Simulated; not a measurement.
# Na2P2F10, r2SCAN: a self-consistent calculation at fixed positions

Program: an electronic-structure code (development build), plane waves with its own PAW datasets. The cell is a known structure type with other elements put in, at an estimated volume, with no exact symmetry. It was generated, and needn't be a real material.

## Input

Lengths are in Å, energies in eV and positions fractional. Keys for the starting density, mixing and convergence are left out.

```yaml
crystal:
  lattice:
    - [3.98511997, 3.8982222, -0.2254744]
    - [4.0367696, -3.95124257, -0.1240599]
    - [4.05142542, 0.06540338, -7.47922022]
  atoms:
    - { symbol: Na, position: [0.760987, 0.260997, 0.489151] }
    - { symbol: Na, position: [0.210096, 0.792188, 0.985377] }
    - { symbol: P, position: [0.856753, 0.626167, 0.76191] }
    - { symbol: P, position: [0.599319, 0.893101, 0.289688] }
    - { symbol: F, position: [0.021821, 0.40098, 0.268837] }
    - { symbol: F, position: [0.446318, 0.108234, 0.744895] }
    - { symbol: F, position: [0.888328, 0.824715, 0.582575] }
    - { symbol: F, position: [0.883996, 0.922404, 0.111344] }
    - { symbol: F, position: [0.085892, 0.551852, 0.848688] }
    - { symbol: F, position: [0.568886, 0.081255, 0.351164] }
    - { symbol: F, position: [0.781809, 0.371664, 0.754128] }
    - { symbol: F, position: [0.349171, 0.822302, 0.215482] }
    - { symbol: F, position: [0.520682, 0.499357, 0.976341] }
    - { symbol: F, position: [0.547058, 0.526759, 0.47228] }
kpoints:
  mp_grid: { grid: [4, 4, 3], shift: [0.0, 0.5, 0.0] }
magnetization:
  spin_polarized: false
scf:
  occupations: { method: fermi_dirac }
  lower_state_search: "off"
hamiltonian:
  pseudopotentials: { kind: paw }
  xc: r2scan
basis:
  ecutwfc: 500
```

## Result

- Free energy: -12589.4115 eV per cell, -899.2437 eV per atom (its zero depends on the PAW datasets)
- Energy extrapolated to zero smearing: -12589.2942 eV per cell
- Valence electrons: 98
- k-points at the start of the run: 24
- Spin: not polarised

Electrons near each atom are the smooth valence density's integral over a sphere (radii in Å: Na 1.40, P 1.39, F 0.96). The spheres may overlap, only waves up to 11 Å⁻¹ are summed, and the values aren't ionic charges.

| Atom | Electrons |
|---|---|
| Na 1 | 9.37 |
| Na 2 | 8.52 |
| P 3 | 8.32 |
| P 4 | 8.21 |
| F 5 | 6.74 |
| F 6 | 6.69 |
| F 7 | 6.88 |
| F 8 | 6.76 |
| F 9 | 6.73 |
| F 10 | 7.02 |
| F 11 | 6.85 |
| F 12 | 6.65 |
| F 13 | 6.63 |
| F 14 | 6.64 |

Long-wave Fourier components of the smooth valence density, as its integral over the cell times exp(-iG·r), in electrons:

| h k l | d, Å | Re | Im |
|---|---|---|---|
| 0 0 1 | 7.294 | -0.65 | -0.62 |
| 1 0 1 | 5.298 | 2.79 | -16.3 |
| 0 1 1 | 5.295 | 1.97 | 3.81 |
| 0 1 0 | 5.239 | -5.23 | 5.66 |
| 1 0 0 | 5.114 | -3.63 | 12.7 |
| 1 1 1 | 4.010 | 0.33 | -1.21 |
| 1 -1 0 | 3.924 | -21.0 | -8.49 |
| 1 0 2 | 3.763 | 0.04 | -4.83 |
| 0 1 2 | 3.714 | 4.03 | -5.60 |
| 0 1 -1 | 3.656 | -5.85 | 24.8 |
| 0 0 2 | 3.647 | -1.52 | 6.71 |
| 1 1 2 | 3.589 | 37.2 | 2.11 |
| 1 0 -1 | 3.571 | 9.19 | -22.6 |
| 1 -1 1 | 3.494 | 18.2 | 1.05 |

This state isn't known to be the ground state.
